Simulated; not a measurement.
# FPEu2Cu2S2, PBE: a self-consistent calculation at fixed positions

Program: an electronic-structure code (development build), plane waves with its own PAW datasets. The cell is a crystal's, with a point defect. It was generated, and needn't be a real material.

## Input

Lengths are in Å, energies in eV and positions fractional. Keys for the starting density, mixing and convergence are left out.

```yaml
crystal:
  lattice:
    - [4.102085, -0.01338, -0.010211]
    - [-0.01338, 4.092555, -0.041201]
    - [-0.022345, -0.090164, 8.913944]
  atoms:
    - { symbol: F, position: [0.297402, 0.715996, 0.51422] }
    - { symbol: P, position: [0.695011, 0.245368, 0.487658] }
    - { symbol: Eu, position: [0.299971, 0.211454, 0.176385] }
    - { symbol: Eu, position: [0.767282, 0.774635, 0.817169] }
    - { symbol: Cu, position: [0.2788, 0.718638, 0.977065] }
    - { symbol: Cu, position: [0.768691, 0.274228, 0.998713] }
    - { symbol: S, position: [0.233797, 0.222339, 0.665494] }
    - { symbol: S, position: [0.757417, 0.770453, 0.322712] }
kpoints:
  mp_grid: { grid: [5, 5, 2], shift: [0.0, 0.5, 0.5] }
magnetization:
  spin_polarized: false
scf:
  occupations: { method: fermi_dirac }
  lower_state_search: "off"
hamiltonian:
  pseudopotentials: { kind: paw }
  xc: pbe
basis:
  ecutwfc: 420
```

## Result

- Free energy: -34136.5895 eV per cell, -4267.0737 eV per atom (its zero depends on the PAW datasets)
- Energy extrapolated to zero smearing: -34135.7434 eV per cell
- Valence electrons: 96
- k-points at the start of the run: 25
- Spin: not polarised

Electrons near each atom are the smooth valence density's integral over a sphere (radii in Å: F 0.96, P 1.39, Eu 1.40, Cu 1.40, S 1.32). The spheres may overlap, only waves up to 11 Å⁻¹ are summed, and the values aren't ionic charges.

| Atom | Electrons |
|---|---|
| F 1 | 6.62 |
| P 2 | 4.05 |
| Eu 3 | 14.87 |
| Eu 4 | 14.96 |
| Cu 5 | 18.72 |
| Cu 6 | 18.72 |
| S 7 | 5.14 |
| S 8 | 5.20 |

Long-wave Fourier components of the smooth valence density, as its integral over the cell times exp(-iG·r), in electrons:

| h k l | d, Å | Re | Im |
|---|---|---|---|
| 0 0 1 | 8.912 | 33.5 | 3.14 |
| 0 0 2 | 4.456 | 21.5 | 3.41 |
| 1 0 0 | 4.102 | -5.64 | -2.76 |
| 0 1 0 | 4.092 | -0.91 | 3.52 |
| 0 1 -1 | 3.748 | 14.0 | -2.55 |
| 1 0 -1 | 3.733 | 11.2 | -0.13 |
| 1 0 1 | 3.719 | -10.6 | 7.84 |
| 0 1 1 | 3.691 | -19.4 | -5.23 |
| 0 1 -2 | 3.045 | 12.8 | 3.43 |
| 1 0 -2 | 3.026 | 14.2 | -6.55 |
| 1 0 2 | 3.010 | -18.2 | -1.64 |
| 0 1 2 | 2.984 | -30.2 | 0.47 |
| 0 0 3 | 2.971 | 7.39 | 6.90 |
| 1 -1 0 | 2.907 | -11.7 | 2.44 |

This state isn't known to be the ground state.
